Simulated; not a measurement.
# Na4Ag2Sb, a composed functional: a self-consistent calculation at fixed positions

Program: an electronic-structure code (development build), plane waves with its own PAW datasets. The cell is a crystal's, with a point defect. It was generated, and needn't be a real material.

## Input

Lengths are in Å, energies in eV and positions fractional. Keys for the starting density, mixing and convergence are left out.

```yaml
crystal:
  lattice:
    - [4.652907, 3.958263, -0.000527]
    - [4.652321, -3.957573, -0.000161]
    - [0.000427, 0.000267, -5.78228]
  atoms:
    - { symbol: Na, position: [0.651616, 0.982996, 0.750254] }
    - { symbol: Na, position: [0.330312, 0.036841, 0.243548] }
    - { symbol: Na, position: [0.975447, 0.672703, 0.248983] }
    - { symbol: Na, position: [0.045784, 0.348223, 0.755482] }
    - { symbol: Ag, position: [0.502802, 0.495763, 0.990892] }
    - { symbol: Ag, position: [0.49911, 0.510273, 0.497619] }
    - { symbol: Sb, position: [0.788377, 0.220132, 0.243487] }
kpoints:
  mp_grid: { grid: [2, 2, 2], shift: [0, 0, 0] }
magnetization:
  spin_polarized: false
scf:
  occupations: { method: fermi_dirac }
hamiltonian:
  pseudopotentials: { kind: paw }
  xc: { preset: r2scan0, exx: 0.2 }
basis:
  ecutwfc: 500
```

## Result

The hybrid ran on the mesh above. Its free energy and density were then corrected to a 3×3×3 mesh, by adding the change that an r2SCAN run showed between the two meshes.

- Free energy: -27660.5329 eV per cell, -3951.5047 eV per atom (its zero depends on the PAW datasets)
- Valence electrons: 89
- k-points at the start of the run: 8
- Spin: not polarised

Electrons near each atom are the smooth valence density's integral over a sphere (radii in Å: Na 1.40, Ag 1.40, Sb 1.40). The spheres may overlap, only waves up to 11 Å⁻¹ are summed, and the values aren't ionic charges.

| Atom | Electrons |
|---|---|
| Na 1 | 8.19 |
| Na 2 | 8.21 |
| Na 3 | 8.21 |
| Na 4 | 8.19 |
| Ag 5 | 18.04 |
| Ag 6 | 18.02 |
| Sb 7 | 13.17 |

Long-wave Fourier components of the smooth valence density, as its integral over the cell times exp(-iG·r), in electrons:

| h k l | d, Å | Re | Im |
|---|---|---|---|
| 1 0 0 | 6.030 | -23.9 | 11.2 |
| 0 1 0 | 6.029 | -24.2 | -12.5 |
| 0 0 1 | 5.782 | 1.16 | -12.1 |
| 1 1 0 | 4.653 | 23.0 | 0.00 |
| 1 0 1 | 4.174 | 1.95 | -3.89 |
| 0 1 1 | 4.173 | -0.69 | -5.57 |
| 0 1 -1 | 4.173 | 1.13 | 1.39 |
| 1 0 -1 | 4.173 | -1.37 | 4.86 |
| 1 -1 0 | 3.958 | 9.44 | 4.49 |
| 1 1 1 | 3.625 | -1.04 | -10.1 |
| 1 1 -1 | 3.625 | 1.03 | 11.4 |
| 1 -1 1 | 3.266 | -22.1 | 6.21 |
| 1 -1 -1 | 3.266 | 21.1 | -9.10 |
| 2 0 0 | 3.015 | 23.7 | 1.56 |

This state isn't known to be the ground state.
